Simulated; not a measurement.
# Cu2F4H2, r2SCAN +U: a self-consistent calculation at fixed positions

Program: an electronic-structure code (development build), plane waves with its own PAW datasets. The cell is a known structure type with other elements put in, at an estimated volume. It was generated, and needn't be a real material.

## Input

Lengths are in Å, energies in eV and positions fractional. Keys for the starting density, mixing and convergence are left out.

```yaml
crystal:
  lattice:
    - [5.08822868, 0.0, 0.0]
    - [0.0, 4.49540536, 0.0]
    - [0.0, 0.0, 3.0950426]
  atoms:
    - { symbol: Cu, position: [0.0, 0.262, 0.0] }
    - { symbol: Cu, position: [0.5, 0.738, 0.5] }
    - { symbol: F, position: [0.345, 0.509, 0.0] }
    - { symbol: F, position: [0.845, 0.491, 0.5] }
    - { symbol: F, position: [0.636, 0.015, 0.0] }
    - { symbol: F, position: [0.136, 0.985, 0.5] }
    - { symbol: H, position: [0.473, 0.215, 0.0] }
    - { symbol: H, position: [0.973, 0.785, 0.5] }
kpoints:
  mp_grid: { grid: [4, 4, 6], shift: [0.0, 0.5, 0.0] }
magnetization:
  spin_polarized: true
scf:
  occupations: { method: fermi_dirac }
hamiltonian:
  pseudopotentials: { kind: paw }
  xc: r2scan
  hubbard:
    projectors: all-electron-ortho-atomic
    sites: [{ species: Cu, l: d, u: 6.29, j: 0.73 }]
basis:
  ecutwfc: 500
```

## Result

- Free energy: -16529.5539 eV per cell, -2066.1942 eV per atom (its zero depends on the PAW datasets)
- Energy extrapolated to zero smearing: -16529.5535 eV per cell
- Valence electrons: 68
- k-points at the start of the run: 24
- Spin: collinear, with every site's spin moment under 0.01 μB

Electrons near each atom are the smooth valence density's integral over a sphere (radii in Å: Cu 1.40, F 0.96, H 0.66). The spheres may overlap, only waves up to 11 Å⁻¹ are summed, and the values aren't ionic charges.

| Atom | Electrons |
|---|---|
| Cu 1 | 18.79 |
| Cu 2 | 18.79 |
| F 3 | 6.77 |
| F 4 | 6.77 |
| F 5 | 6.78 |
| F 6 | 6.78 |
| H 7 | 0.56 |
| H 8 | 0.56 |

Long-wave Fourier components of the smooth valence density, as its integral over the cell times exp(-iG·r), in electrons:

| h k l | d, Å | Re | Im |
|---|---|---|---|
| 0 1 0 | 4.495 | -2.37 | 0.00 |
| 1 1 0 | 3.369 | 1.22 | -29.4 |
| 1 -1 0 | 3.369 | -1.22 | 29.4 |
| 1 0 1 | 2.644 | 14.7 | -0.91 |
| 1 0 -1 | 2.644 | 14.7 | -0.91 |
| 0 1 1 | 2.549 | 0.00 | -28.3 |
| 0 1 -1 | 2.549 | 0.00 | -28.3 |
| 2 0 0 | 2.544 | 22.9 | -0.39 |
| 1 1 1 | 2.279 | -2.87 | 14.2 |
| 1 1 -1 | 2.279 | -2.87 | 14.2 |
| 1 -1 1 | 2.279 | -2.87 | 14.2 |
| 1 -1 -1 | 2.279 | -2.87 | 14.2 |
| 0 2 0 | 2.248 | -7.80 | 0.00 |
| 2 1 0 | 2.214 | 0.30 | -16.9 |

This state isn't known to be the ground state.
